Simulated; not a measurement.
# PAu2Ca2, r2SCAN: a self-consistent calculation at fixed positions

Program: an electronic-structure code (development build), plane waves with its own PAW datasets. The cell is a crystal's, with a point defect. It was generated, and needn't be a real material.

## Input

Lengths are in Å, energies in eV and positions fractional. Keys for the starting density, mixing and convergence are left out.

```yaml
crystal:
  lattice:
    - [4.236371, -0.004777, 0.003758]
    - [-2.122322, 3.673263, 0.024273]
    - [0.006967, 0.055986, 7.907323]
  atoms:
    - { symbol: P, position: [0.383325, 0.700248, 0.760312] }
    - { symbol: Au, position: [0.337458, 0.689238, 0.263169] }
    - { symbol: Au, position: [0.620423, 0.315121, 0.731305] }
    - { symbol: Ca, position: [0.986675, 0.97948, 0.990341] }
    - { symbol: Ca, position: [0.044779, 0.074017, 0.477017] }
kpoints:
  mp_grid: { grid: [5, 5, 3], shift: [0.0, 0.0, 0.5] }
magnetization:
  spin_polarized: false
scf:
  occupations: { method: fermi_dirac }
  lower_state_search: "off"
hamiltonian:
  pseudopotentials: { kind: paw }
  xc: r2scan
basis:
  ecutwfc: 500
```

## Result

- Free energy: -30733.3348 eV per cell, -6146.6670 eV per atom (its zero depends on the PAW datasets)
- Energy extrapolated to zero smearing: -30733.3182 eV per cell
- Valence electrons: 63
- k-points at the start of the run: 38
- Spin: not polarised

Electrons near each atom are the smooth valence density's integral over a sphere (radii in Å: P 1.39, Au 1.40, Ca 1.40). The spheres may overlap, only waves up to 11 Å⁻¹ are summed, and the values aren't ionic charges.

| Atom | Electrons |
|---|---|
| P 1 | 4.84 |
| Au 2 | 17.86 |
| Au 3 | 18.16 |
| Ca 4 | 8.37 |
| Ca 5 | 8.42 |

Long-wave Fourier components of the smooth valence density, as its integral over the cell times exp(-iG·r), in electrons:

| h k l | d, Å | Re | Im |
|---|---|---|---|
| 0 0 1 | 7.907 | -3.19 | 3.47 |
| 0 0 2 | 3.953 | -17.6 | 2.23 |
| 1 -1 0 | 3.673 | -1.05 | 1.40 |
| 0 1 0 | 3.671 | 0.85 | 0.57 |
| 1 0 0 | 3.666 | -6.34 | -5.29 |
| 0 1 1 | 3.348 | 22.5 | 2.71 |
| 1 -1 -1 | 3.338 | -19.1 | -2.60 |
| 1 0 1 | 3.337 | -16.6 | -2.70 |
| 1 -1 1 | 3.324 | 21.5 | 1.28 |
| 1 0 -1 | 3.315 | 20.0 | 6.56 |
| 0 1 -1 | 3.311 | -19.2 | 5.33 |
| 0 1 2 | 2.709 | 14.3 | -0.87 |
| 1 0 2 | 2.700 | 27.2 | 4.51 |
| 1 -1 -2 | 2.698 | 24.2 | -0.97 |

This state isn't known to be the ground state.
